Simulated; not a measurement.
# O6Ba2MoCo, a composed functional: a self-consistent calculation at fixed positions

Program: an electronic-structure code (development build), plane waves with its own PAW datasets. The cell matches entry 4031513 of the Crystallography Open Database, at 1.042 times its volume per atom.

## Input

Lengths are in Å, energies in eV and positions fractional. Keys for the starting density, mixing and convergence are left out.

```yaml
crystal:
  lattice:
    - [0.0, 4.098422, 4.098422]
    - [4.098422, 0.0, 4.098422]
    - [4.098422, 4.098422, 0.0]
  atoms:
    - { symbol: O, position: [0.7386, 0.2614, 0.2614] }
    - { symbol: O, position: [0.2614, 0.7386, 0.2614] }
    - { symbol: O, position: [0.2614, 0.7386, 0.7386] }
    - { symbol: O, position: [0.7386, 0.2614, 0.7386] }
    - { symbol: O, position: [0.2614, 0.2614, 0.7386] }
    - { symbol: O, position: [0.7386, 0.7386, 0.2614] }
    - { symbol: Ba, position: [0.25, 0.25, 0.25] }
    - { symbol: Ba, position: [0.75, 0.75, 0.75] }
    - { symbol: Mo, position: [0.5, 0.5, 0.5] }
    - { symbol: Co, position: [0.0, 0.0, 0.0] }
kpoints:
  mp_grid: { grid: [4, 4, 4], shift: [0.0, 0.0, 0.0] }
magnetization:
  spin_polarized: false
scf:
  occupations: { method: fermi_dirac }
  lower_state_search: "off"
hamiltonian:
  pseudopotentials: { kind: paw }
  xc: { exchange: r2scan, correlation: pbe }
basis:
  ecutwfc: 500
```

## Result

- Free energy: -25445.5956 eV per cell, -2544.5596 eV per atom (its zero depends on the PAW datasets)
- Energy extrapolated to zero smearing: -25445.5181 eV per cell
- Valence electrons: 87
- k-points at the start of the run: 8
- Spin: not polarised

Electrons near each atom are the smooth valence density's integral over a sphere (radii in Å: O 0.95, Ba 1.40, Mo 1.40, Co 1.39). The spheres may overlap, only waves up to 11 Å⁻¹ are summed, and the values aren't ionic charges.

| Atom | Electrons |
|---|---|
| O 1 | 5.72 |
| O 2 | 5.72 |
| O 3 | 5.72 |
| O 4 | 5.72 |
| O 5 | 5.72 |
| O 6 | 5.72 |
| Ba 7 | 7.36 |
| Ba 8 | 7.36 |
| Mo 9 | 13.37 |
| Co 10 | 16.34 |

Long-wave Fourier components of the smooth valence density, as its integral over the cell times exp(-iG·r), in electrons:

| h k l | d, Å | Re | Im |
|---|---|---|---|
| 0 0 1 | 4.732 | 1.94 | 0.00 |
| 0 1 0 | 4.732 | 1.94 | 0.00 |
| 1 0 0 | 4.732 | 1.94 | 0.00 |
| 1 1 1 | 4.732 | 1.94 | 0.00 |
| 0 1 1 | 4.098 | 23.5 | 0.00 |
| 1 0 1 | 4.098 | 23.5 | 0.00 |
| 1 1 0 | 4.098 | 23.5 | 0.00 |
| 0 1 -1 | 2.898 | 17.1 | 0.00 |
| 1 0 -1 | 2.898 | 17.1 | 0.00 |
| 1 1 2 | 2.898 | 17.1 | 0.00 |
| 1 2 1 | 2.898 | 17.1 | 0.00 |
| 1 -1 0 | 2.898 | 17.1 | 0.00 |
| 2 1 1 | 2.898 | 17.1 | 0.00 |
| 0 1 2 | 2.471 | 5.83 | 0.00 |

This state isn't known to be the ground state.
